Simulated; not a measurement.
# Pr2Zn6Ge3, PBE: a self-consistent calculation at fixed positions

Program: an electronic-structure code (development build), plane waves with its own PAW datasets. The cell is a crystal's, with a point defect. It was generated, and needn't be a real material.

## Input

Lengths are in Å, energies in eV and positions fractional. Keys for the starting density, mixing and convergence are left out.

```yaml
crystal:
  lattice:
    - [7.428948, 0.008634, 0.156343]
    - [-3.706997, 6.669329, 0.019192]
    - [0.083712, 0.060197, 4.064918]
  atoms:
    - { symbol: Pr, position: [0.358631, 0.658355, 0.058369] }
    - { symbol: Pr, position: [0.689094, 0.328964, 0.995642] }
    - { symbol: Zn, position: [0.34237, 0.99248, 0.532833] }
    - { symbol: Ge, position: [0.652833, 0.662647, 0.474047] }
    - { symbol: Ge, position: [0.972962, 0.343657, 0.50391] }
    - { symbol: Ge, position: [0.720523, 0.012541, 0.472156] }
    - { symbol: Zn, position: [0.290589, 0.285594, 0.504822] }
    - { symbol: Zn, position: [0.993532, 0.690491, 0.515016] }
    - { symbol: Zn, position: [0.168309, 0.991649, 0.979019] }
    - { symbol: Zn, position: [0.791371, 0.815428, 0.924872] }
    - { symbol: Zn, position: [0.995842, 0.15194, 0.999823] }
kpoints:
  mp_grid: { grid: [3, 3, 5], shift: [0.0, 0.0, 0.5] }
magnetization:
  spin_polarized: false
scf:
  occupations: { method: fermi_dirac }
  lower_state_search: "off"
hamiltonian:
  pseudopotentials: { kind: paw }
  xc: pbe
basis:
  ecutwfc: 420
```

## Result

- Free energy: -46667.6661 eV per cell, -4242.5151 eV per atom (its zero depends on the PAW datasets)
- Energy extrapolated to zero smearing: -46667.1803 eV per cell
- Valence electrons: 140
- k-points at the start of the run: 23
- Spin: not polarised

Electrons near each atom are the smooth valence density's integral over a sphere (radii in Å: Pr 1.40, Zn 1.40, Ge 1.40). The spheres may overlap, only waves up to 11 Å⁻¹ are summed, and the values aren't ionic charges.

| Atom | Electrons |
|---|---|
| Pr 1 | 10.46 |
| Pr 2 | 10.44 |
| Zn 3 | 11.55 |
| Ge 4 | 13.40 |
| Ge 5 | 13.33 |
| Ge 6 | 13.18 |
| Zn 7 | 11.29 |
| Zn 8 | 11.36 |
| Zn 9 | 11.70 |
| Zn 10 | 11.88 |
| Zn 11 | 11.78 |

Long-wave Fourier components of the smooth valence density, as the integral over the cell of the density times exp(-iG·r), in electrons:

| h k l | d, Å | Re | Im |
|---|---|---|---|
| 0 1 0 | 6.671 | 14.4 | 0.56 |
| 1 0 0 | 6.491 | 13.6 | 8.63 |
| 1 -1 0 | 6.484 | 13.4 | 5.53 |
| 0 0 1 | 4.061 | -18.9 | 2.77 |
| 1 1 0 | 3.818 | -8.84 | -15.7 |
| 1 -2 0 | 3.813 | -6.18 | -13.4 |
| 2 -1 0 | 3.712 | -19.4 | 5.60 |
| 1 0 1 | 3.524 | 4.68 | 1.62 |
| 0 1 1 | 3.515 | 7.61 | 5.13 |
| 1 -1 1 | 3.476 | 16.5 | 2.10 |
| 0 1 -1 | 3.425 | 9.08 | -3.95 |
| 1 -1 -1 | 3.408 | 2.73 | -3.31 |
| 1 0 -1 | 3.367 | 4.92 | -7.27 |
| 0 2 0 | 3.336 | -10.5 | -4.09 |

This state isn't known to be the ground state. Spin polarisation was switched off, and a magnetic state may lie much lower.
